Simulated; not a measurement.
# Cl8SbI3, a composed functional: a self-consistent calculation at fixed positions

Program: an electronic-structure code (development build), plane waves with its own PAW datasets. The cell is a slab in vacuum. It was generated, and needn't be a real material.

## Input

Lengths are in Å, energies in eV and positions fractional. Keys for the starting density, mixing and convergence are left out.

```yaml
crystal:
  lattice:
    - [7.046201, 0.0, 0.0]
    - [1.037818, -7.857146, 0.0]
    - [0.0, 0.0, 22.32504152]
  atoms:
    - { symbol: Cl, position: [0.53489, 0.931034, 0.44790643] }
    - { symbol: Cl, position: [0.620736, 0.141648, 0.61291805] }
    - { symbol: Cl, position: [0.862196, 0.477042, 0.43654957] }
    - { symbol: Cl, position: [0.318815, 0.507592, 0.61926163] }
    - { symbol: Cl, position: [0.864166, 0.427349, 0.5991828] }
    - { symbol: Cl, position: [0.379633, 0.565246, 0.46447661] }
    - { symbol: Sb, position: [0.087069, 0.503266, 0.53741954] }
    - { symbol: I, position: [0.980684, 0.997612, 0.38073837] }
    - { symbol: I, position: [0.696355, 0.177834, 0.44221085] }
    - { symbol: I, position: [0.48777, 0.861184, 0.61029388] }
    - { symbol: Cl, position: [0.198169, 0.199655, 0.52680214] }
    - { symbol: Cl, position: [0.007949, 0.81298, 0.54426394] }
kpoints:
  mp_grid: { grid: [3, 3, 1], shift: [0.0, 0.0, 0.0] }
magnetization:
  spin_polarized: false
scf:
  occupations: { method: fermi_dirac, width: 0.01 }
  lower_state_search: "off"
hamiltonian:
  pseudopotentials: { kind: paw }
  xc:
    exchange: { pbe: { weight: 1.0, kappa: 1.219, mu: 0.1222 } }
    correlation: pbe
efield:
  axis: 3
  dipole_correction: true
basis:
  ecutwfc: 420
```

## Result

- Free energy: -37139.3883 eV per cell, -3094.9490 eV per atom (its zero depends on the PAW datasets)
- Energy extrapolated to zero smearing: -37139.3883 eV per cell
- Valence electrons: 122
- k-points at the start of the run: 5
- Spin: not polarised

Electrons near each atom are the smooth valence density's integral over a sphere (radii in Å: Cl 1.28, Sb 1.40, I 1.40). The spheres may overlap, only waves up to 11 Å⁻¹ are summed, and the values aren't ionic charges.

| Atom | Electrons |
|---|---|
| Cl 1 | 6.12 |
| Cl 2 | 6.06 |
| Cl 3 | 6.09 |
| Cl 4 | 6.13 |
| Cl 5 | 6.25 |
| Cl 6 | 6.07 |
| Sb 7 | 13.05 |
| I 8 | 15.01 |
| I 9 | 14.90 |
| I 10 | 14.89 |
| Cl 11 | 6.14 |
| Cl 12 | 6.12 |

Long-wave Fourier components of the smooth valence density, as the integral over the cell of the density times exp(-iG·r), in electrons:

| h k l | d, Å | Re | Im |
|---|---|---|---|
| 0 0 1 | 22.325 | -104 | 6.71 |
| 0 0 2 | 11.162 | 60.4 | -9.05 |
| 0 1 0 | 7.857 | 8.82 | -4.73 |
| 0 0 3 | 7.442 | -11.4 | 5.43 |
| 0 1 1 | 7.412 | -11.5 | -6.42 |
| 0 1 -1 | 7.412 | 2.96 | 16.8 |
| 1 0 0 | 6.986 | 4.79 | 6.87 |
| 1 0 1 | 6.667 | 4.22 | -19.5 |
| 1 0 -1 | 6.667 | -14.3 | 9.03 |
| 0 1 2 | 6.425 | 5.63 | 11.4 |
| 0 1 -2 | 6.425 | -18.5 | -23.7 |
| 1 0 2 | 5.922 | -10.4 | 18.1 |
| 1 0 -2 | 5.922 | 21.9 | -16.5 |
| 1 1 0 | 5.597 | 1.52 | 9.89 |

This state isn't known to be the ground state.
